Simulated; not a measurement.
# Br5PLa2, PBE: a self-consistent calculation at fixed positions

Program: an electronic-structure code (development build), plane waves with its own PAW datasets. The cell is a crystal's, with a point defect. It was generated, and needn't be a real material.

## Input

Lengths are in Å, energies in eV and positions fractional. Keys for the starting density, mixing and convergence are left out.

```yaml
crystal:
  lattice:
    - [7.91483, 0.074543, -0.07235]
    - [-3.892859, 6.825494, 0.070115]
    - [-0.040985, 0.0222, 4.498321]
  atoms:
    - { symbol: Br, position: [0.38633, 0.334696, 0.245174] }
    - { symbol: P, position: [0.096707, 0.392291, 0.743786] }
    - { symbol: Br, position: [0.716129, 0.096212, 0.240546] }
    - { symbol: Br, position: [0.619579, 0.711588, 0.742814] }
    - { symbol: Br, position: [0.892395, 0.601732, 0.226456] }
    - { symbol: Br, position: [0.290391, 0.904907, 0.732629] }
    - { symbol: La, position: [0.334698, 0.68015, 0.260868] }
    - { symbol: La, position: [0.673776, 0.345457, 0.736217] }
kpoints:
  mp_grid: { grid: [3, 3, 4], shift: [0.5, 0.0, 0.0] }
magnetization:
  spin_polarized: false
scf:
  occupations: { method: fermi_dirac, width: 0.1037 }
  lower_state_search: "off"
hamiltonian:
  pseudopotentials: { kind: paw }
  xc: pbe
basis:
  ecutwfc: 420
```

## Result

- Free energy: -27183.1398 eV per cell, -3397.8925 eV per atom (its zero depends on the PAW datasets)
- Energy extrapolated to zero smearing: -27182.9935 eV per cell
- Valence electrons: 62
- k-points at the start of the run: 19
- Spin: not polarised

Electrons near each atom are the smooth valence density's integral over a sphere (radii in Å: Br 1.40, P 1.39, La 1.40). The spheres may overlap, only waves up to 11 Å⁻¹ are summed, and the values aren't ionic charges.

| Atom | Electrons |
|---|---|
| Br 1 | 6.11 |
| P 2 | 4.06 |
| Br 3 | 6.09 |
| Br 4 | 6.12 |
| Br 5 | 6.13 |
| Br 6 | 6.12 |
| La 7 | 8.16 |
| La 8 | 8.11 |

Long-wave Fourier components of the smooth valence density, as its integral over the cell times exp(-iG·r), in electrons:

| h k l | d, Å | Re | Im |
|---|---|---|---|
| 1 0 0 | 6.912 | -11.9 | 1.80 |
| 0 1 0 | 6.862 | -11.2 | 2.28 |
| 1 -1 0 | 6.799 | -9.74 | -0.64 |
| 0 0 1 | 4.498 | -0.77 | -1.57 |
| 1 1 0 | 3.993 | 4.92 | -1.24 |
| 2 -1 0 | 3.956 | 2.07 | -1.65 |
| 1 -2 0 | 3.928 | 1.07 | 2.99 |
| 1 0 -1 | 3.789 | 4.07 | 1.59 |
| 1 -1 -1 | 3.788 | -4.43 | -0.51 |
| 0 1 1 | 3.779 | 1.30 | 1.26 |
| 1 0 1 | 3.751 | -2.23 | 0.03 |
| 0 1 -1 | 3.744 | -1.57 | -1.68 |
| 1 -1 1 | 3.716 | 5.17 | -0.02 |
| 2 0 0 | 3.456 | -9.28 | 1.97 |

This state isn't known to be the ground state.
